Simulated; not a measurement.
# Ru3B2Ce, r2SCAN +U: a self-consistent calculation at fixed positions

Program: an electronic-structure code (development build), plane waves with its own PAW datasets. The cell is strained, with displaced atoms. It was generated, and needn't be a real material.

## Input

Lengths are in Å, energies in eV and positions fractional. Keys for the starting density, mixing and convergence are left out.

```yaml
crystal:
  lattice:
    - [5.42589312, 0.03449341, -0.05821028]
    - [-2.68307441, 4.70099757, 0.05713154]
    - [-0.03150117, 0.01751313, 3.07070019]
  atoms:
    - { symbol: Ru, position: [0.50237524, 0.99888037, 0.50155153] }
    - { symbol: Ru, position: [0.50563853, 0.50767684, 0.49351559] }
    - { symbol: Ru, position: [0.9981951, 0.49623229, 0.50620086] }
    - { symbol: B, position: [0.33654954, 0.6676046, 0.00320382] }
    - { symbol: B, position: [0.66527769, 0.33064611, 0.99498639] }
    - { symbol: Ce, position: [0.00473192, 0.00255117, 0.0076641] }
kpoints:
  mp_grid: { grid: [4, 4, 6], shift: [0.0, 0.5, 0.0] }
magnetization:
  spin_polarized: false
scf:
  occupations: { method: fermi_dirac }
hamiltonian:
  pseudopotentials: { kind: paw }
  xc: r2scan
  hubbard: { projectors: atomic, sites: [{ species: Ce, l: f, u_eff: 2.66 }] }
basis:
  ecutwfc: 500
```

## Result

- Free energy: -24576.7015 eV per cell, -4096.1169 eV per atom (its zero depends on the PAW datasets)
- Energy extrapolated to zero smearing: -24576.6275 eV per cell
- Valence electrons: 66
- k-points at the start of the run: 48
- Spin: not polarised

Electrons near each atom are the smooth valence density's integral over a sphere (radii in Å: Ru 1.40, B 1.15, Ce 1.40). The spheres may overlap, only waves up to 11 Å⁻¹ are summed, and the values aren't ionic charges.

| Atom | Electrons |
|---|---|
| Ru 1 | 15.60 |
| Ru 2 | 15.61 |
| Ru 3 | 15.57 |
| B 4 | 3.18 |
| B 5 | 3.16 |
| Ce 6 | 9.41 |

Eigenvalues of the Hubbard occupation matrices (for one spin):

- Ce 6 4f: 0.03 0.05 0.05 0.07 0.11 0.11 0.13

Long-wave Fourier components of the smooth valence density, as its integral over the cell times exp(-iG·r), in electrons:

| h k l | d, Å | Re | Im |
|---|---|---|---|
| 1 0 0 | 4.729 | -7.30 | 0.57 |
| 0 1 0 | 4.718 | -7.19 | 0.27 |
| 1 -1 0 | 4.677 | -7.23 | 0.53 |
| 0 0 1 | 3.070 | -22.1 | -0.13 |
| 1 1 0 | 2.736 | -2.98 | -1.15 |
| 2 -1 0 | 2.712 | -2.98 | -0.32 |
| 1 -2 0 | 2.706 | -2.97 | -0.63 |
| 1 -1 -1 | 2.595 | 10.5 | 0.50 |
| 1 0 -1 | 2.590 | 10.6 | -1.03 |
| 0 1 1 | 2.587 | 10.6 | -0.39 |
| 1 0 1 | 2.561 | 10.3 | -0.18 |
| 0 1 -1 | 2.559 | 10.3 | -0.25 |
| 1 -1 1 | 2.539 | 10.3 | -1.31 |
| 2 0 0 | 2.365 | 23.8 | -0.70 |

This state isn't known to be the ground state.
